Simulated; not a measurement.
# Cl10Li2Tm4Lu, PBE: a self-consistent calculation at fixed positions

Program: an electronic-structure code (development build), plane waves with its own PAW datasets. The cell is a crystal's, with a point defect. It was generated, and needn't be a real material.

## Input

Lengths are in Å, energies in eV and positions fractional. Keys for the starting density, mixing and convergence are left out.

```yaml
crystal:
  lattice:
    - [0.014707, 6.612599, 0.032098]
    - [7.806323, -3.289022, 0.009785]
    - [0.681495, -0.033545, -7.241883]
  atoms:
    - { symbol: Cl, position: [0.301153, 0.435927, 0.689348] }
    - { symbol: Cl, position: [0.867114, 0.562676, 0.813899] }
    - { symbol: Cl, position: [0.702395, 0.553369, 0.319897] }
    - { symbol: Cl, position: [0.15143, 0.434183, 0.181344] }
    - { symbol: Cl, position: [0.538634, 0.819695, 0.932208] }
    - { symbol: Cl, position: [0.701657, 0.175186, 0.567329] }
    - { symbol: Cl, position: [0.472376, 0.186048, 0.071501] }
    - { symbol: Cl, position: [0.285432, 0.815309, 0.427694] }
    - { symbol: Cl, position: [0.065904, 0.99916, 0.762877] }
    - { symbol: Cl, position: [0.928833, 0.989942, 0.252986] }
    - { symbol: Li, position: [0.514209, 0.500984, 0.987159] }
    - { symbol: Li, position: [0.983124, 0.489652, 0.504918] }
    - { symbol: Tm, position: [0.649947, 0.789265, 0.570032] }
    - { symbol: Tm, position: [0.863398, 0.196345, 0.922479] }
    - { symbol: Tm, position: [0.328407, 0.208811, 0.436043] }
    - { symbol: Tm, position: [0.115016, 0.796575, 0.05778] }
    - { symbol: Lu, position: [0.561831, 0.996041, 0.235209] }
kpoints:
  mp_grid: { grid: [3, 3, 3], shift: [0.5, 0.5, 0.5] }
magnetization:
  spin_polarized: false
scf:
  occupations: { method: fermi_dirac }
  lower_state_search: "off"
hamiltonian:
  pseudopotentials: { kind: paw }
  xc: pbe
basis:
  ecutwfc: 420
```

## Result

- Free energy: -77609.8010 eV per cell, -4565.2824 eV per atom (its zero depends on the PAW datasets)
- Energy extrapolated to zero smearing: -77609.2134 eV per cell
- Valence electrons: 193
- k-points at the start of the run: 14
- Spin: not polarised

Electrons near each atom are the smooth valence density's integral over a sphere (radii in Å: Cl 1.28, Li 1.40, Tm 1.40, Lu 1.40). The spheres may overlap, only waves up to 11 Å⁻¹ are summed, and the values aren't ionic charges.

| Atom | Electrons |
|---|---|
| Cl 1 | 6.24 |
| Cl 2 | 6.25 |
| Cl 3 | 6.24 |
| Cl 4 | 6.22 |
| Cl 5 | 6.28 |
| Cl 6 | 6.27 |
| Cl 7 | 6.48 |
| Cl 8 | 6.42 |
| Cl 9 | 6.27 |
| Cl 10 | 6.36 |
| Li 11 | 2.60 |
| Li 12 | 2.56 |
| Tm 13 | 20.96 |
| Tm 14 | 20.97 |
| Tm 15 | 20.92 |
| Tm 16 | 20.96 |
| Lu 17 | 23.71 |

Long-wave Fourier components of the smooth valence density, as its integral over the cell times exp(-iG·r), in electrons:

| h k l | d, Å | Re | Im |
|---|---|---|---|
| 0 1 0 | 7.782 | 41.6 | 0.78 |
| 0 0 1 | 7.244 | 2.49 | -19.7 |
| 1 0 0 | 6.098 | -13.9 | 9.51 |
| 1 -1 0 | 6.074 | -10.2 | 9.21 |
| 0 1 1 | 5.559 | 4.66 | -19.5 |
| 0 1 -1 | 5.078 | 3.94 | 22.0 |
| 1 -1 -1 | 4.759 | -17.2 | -19.1 |
| 1 0 1 | 4.727 | 18.6 | 22.0 |
| 1 0 -1 | 4.605 | 49.7 | -16.4 |
| 1 -1 1 | 4.556 | -49.1 | 15.6 |
| 1 1 0 | 4.092 | -19.7 | 8.55 |
| 1 -2 0 | 4.071 | -20.7 | 9.91 |
| 0 2 0 | 3.891 | -26.0 | 0.71 |
| 1 -2 -1 | 3.672 | -68.5 | -18.3 |

This state isn't known to be the ground state.
